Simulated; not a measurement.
# Mn2P2Rb2, PBE +U with spin-orbit coupling: a self-consistent calculation at fixed positions

Program: an electronic-structure code (development build), plane waves with its own PAW datasets. The cell matches entry 1521903 of the Crystallography Open Database, at 0.974 times its volume per atom.

## Input

Lengths are in Å, energies in eV and positions fractional. Keys for the starting density, mixing and convergence are left out.

```yaml
crystal:
  lattice:
    - [4.22844, 0.0, 0.0]
    - [0.0, 4.22844, 0.0]
    - [0.0, 0.0, 7.88496]
  atoms:
    - { symbol: Mn, position: [0.0, 0.0, 0.0], spin: 4.5, spin_axis: [0.0, 0.0, 1.0] }
    - { symbol: Mn, position: [0.5, 0.5, 0.0], spin: -4.5, spin_axis: [0.0, 0.0, 1.0] }
    - { symbol: P, position: [0.0, 0.5, 0.1764] }
    - { symbol: P, position: [0.5, 0.0, 0.8236] }
    - { symbol: Rb, position: [0.0, 0.5, 0.6414] }
    - { symbol: Rb, position: [0.5, 0.0, 0.3586] }
kpoints:
  mp_grid: { grid: [4, 4, 3], shift: [0.5, 0.5, 0.0] }
magnetization:
  noncollinear: true
  spin_orbit: true
scf:
  occupations: { method: gaussian, width: 0.0521 }
hamiltonian:
  pseudopotentials: { kind: paw_fr }
  xc: pbe
  hubbard:
    projectors: all-electron-ortho-atomic
    sites: [{ species: Mn, l: d, u: 5.77, j: 0.45 }]
basis:
  ecutwfc: 420
```

## Result

- Free energy: -15844.0245 eV per cell, -2640.6708 eV per atom (its zero depends on the PAW datasets)
- Energy extrapolated to zero smearing: -15844.0245 eV per cell
- Valence electrons: 58
- k-points at the start of the run: 9
- Spin: spinor wavefunctions
- Total spin moment of the cell: about (0.0, 0.0, 0.0) μB

Electrons near each atom are the smooth valence density's integral over a sphere (radii in Å: Mn 1.40, P 1.39, Rb 1.40). The spheres may overlap, only waves up to 11 Å⁻¹ are summed, and the values aren't ionic charges. The spin moments are the program's own, under a smooth weight round each atom that overlaps its neighbours', so an atom can show some of a neighbour's spin and they needn't add up to the total.

| Atom | Electrons | Spin moment (x, y, z), μB |
|---|---|---|
| Mn 1 | 14.13 | 0.00, 0.00, 4.11 |
| Mn 2 | 14.13 | 0.00, 0.00, -4.11 |
| P 3 | 4.66 | 0.00, 0.00, 0.00 |
| P 4 | 4.66 | 0.00, 0.00, 0.00 |
| Rb 5 | 7.51 | 0.00, 0.00, 0.00 |
| Rb 6 | 7.51 | 0.00, 0.00, 0.00 |

Eigenvalues of the Hubbard occupation matrices (spin and orbital together):

- Mn 1 3d: 0.04 0.07 0.08 0.09 0.09 0.99 0.99 0.99 0.99 0.99
- Mn 2 3d: 0.04 0.07 0.08 0.09 0.09 0.99 0.99 0.99 0.99 0.99

Long-wave Fourier components of the smooth valence density, as its integral over the cell times exp(-iG·r), in electrons:

| h k l | d, Å | Re | Im |
|---|---|---|---|
| 0 0 1 | 7.885 | 22.2 | 0.00 |
| 0 0 2 | 3.942 | 17.6 | 0.00 |
| 0 1 1 | 3.726 | 0.00 | -3.20 |
| 0 1 -1 | 3.726 | 0.00 | 3.20 |
| 1 0 1 | 3.726 | 0.00 | 3.20 |
| 1 0 -1 | 3.726 | 0.00 | -3.20 |
| 1 1 0 | 2.990 | 8.50 | 0.00 |
| 1 -1 0 | 2.990 | 8.50 | 0.00 |
| 0 1 2 | 2.884 | 0.00 | 10.4 |
| 0 1 -2 | 2.884 | 0.00 | -10.4 |
| 1 0 2 | 2.884 | 0.00 | -10.4 |
| 1 0 -2 | 2.884 | 0.00 | 10.4 |
| 1 1 1 | 2.796 | 23.2 | 0.00 |
| 1 1 -1 | 2.796 | 23.2 | 0.00 |

This state isn't known to be the ground state.
